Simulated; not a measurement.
# MnCa3O, a composed functional: a self-consistent calculation at fixed positions

Program: an electronic-structure code (development build), plane waves with its own PAW datasets. The cell is a known structure type with other elements put in, at an estimated volume. It was generated, and needn't be a real material.

## Input

Lengths are in Å, energies in eV and positions fractional. Keys for the starting density, mixing and convergence are left out.

```yaml
crystal:
  lattice:
    - [4.620397, 0.0, 0.0]
    - [0.0, 4.620397, 0.0]
    - [0.0, 0.0, 4.620397]
  atoms:
    - { symbol: Mn, position: [0.5, 0.5, 0.5], spin: 4.5 }
    - { symbol: Ca, position: [0.5, 0.0, 0.0], spin: 0.0 }
    - { symbol: Ca, position: [0.0, 0.5, 0.0], spin: 0.0 }
    - { symbol: Ca, position: [0.0, 0.0, 0.5], spin: 0.0 }
    - { symbol: O, position: [0.0, 0.0, 0.0], spin: 0.0 }
kpoints:
  mp_grid: { grid: [2, 2, 2], shift: [0, 0, 0] }
magnetization:
  spin_polarized: true
scf:
  occupations: { method: fermi_dirac }
hamiltonian:
  pseudopotentials: { kind: paw }
  xc:
    exchange: pbe
    correlation: pbe
    exx: [{ coeff: 0.249, omega: 0.582 }, { coeff: 0.039 }]
basis:
  ecutwfc: 420
```

## Result

The hybrid ran on the mesh above. Its free energy and density were then corrected to a 4×4×4 mesh, by adding the change that a PBE run showed between the two meshes.

- Free energy: -9919.7336 eV per cell, -1983.9467 eV per atom (its zero depends on the PAW datasets)
- Valence electrons: 51
- k-points at the start of the run: 4
- Spin: collinear
- Total spin moment of the cell: about 4.8 μB

Electrons near each atom are the smooth valence density's integral over a sphere (radii in Å: Mn 1.40, Ca 1.40, O 0.95). The spheres may overlap, only waves up to 11 Å⁻¹ are summed, and the values aren't ionic charges. The spin moments are the program's own, from other spheres that don't overlap.

| Atom | Electrons | Spin moment, μB |
|---|---|---|
| Mn 1 | 13.90 | 4.46 |
| Ca 2 | 8.62 | -0.04 |
| Ca 3 | 8.62 | -0.04 |
| Ca 4 | 8.62 | -0.04 |
| O 5 | 5.76 | 0.00 |

Long-wave Fourier components of the smooth valence density, as its integral over the cell times exp(-iG·r), in electrons:

| h k l | d, Å | Re | Im |
|---|---|---|---|
| 0 0 1 | 4.620 | 0.21 | 0.00 |
| 0 1 0 | 4.620 | 0.21 | 0.00 |
| 1 0 0 | 4.620 | 0.21 | 0.00 |
| 0 1 1 | 3.267 | 9.51 | 0.00 |
| 0 1 -1 | 3.267 | 9.51 | 0.00 |
| 1 0 1 | 3.267 | 9.51 | 0.00 |
| 1 0 -1 | 3.267 | 9.51 | 0.00 |
| 1 1 0 | 3.267 | 9.51 | 0.00 |
| 1 -1 0 | 3.267 | 9.51 | 0.00 |
| 1 1 1 | 2.668 | -20.2 | 0.00 |
| 1 1 -1 | 2.668 | -20.2 | 0.00 |
| 1 -1 1 | 2.668 | -20.2 | 0.00 |
| 1 -1 -1 | 2.668 | -20.2 | 0.00 |
| 0 0 2 | 2.310 | 25.6 | 0.00 |

This state isn't known to be the ground state.
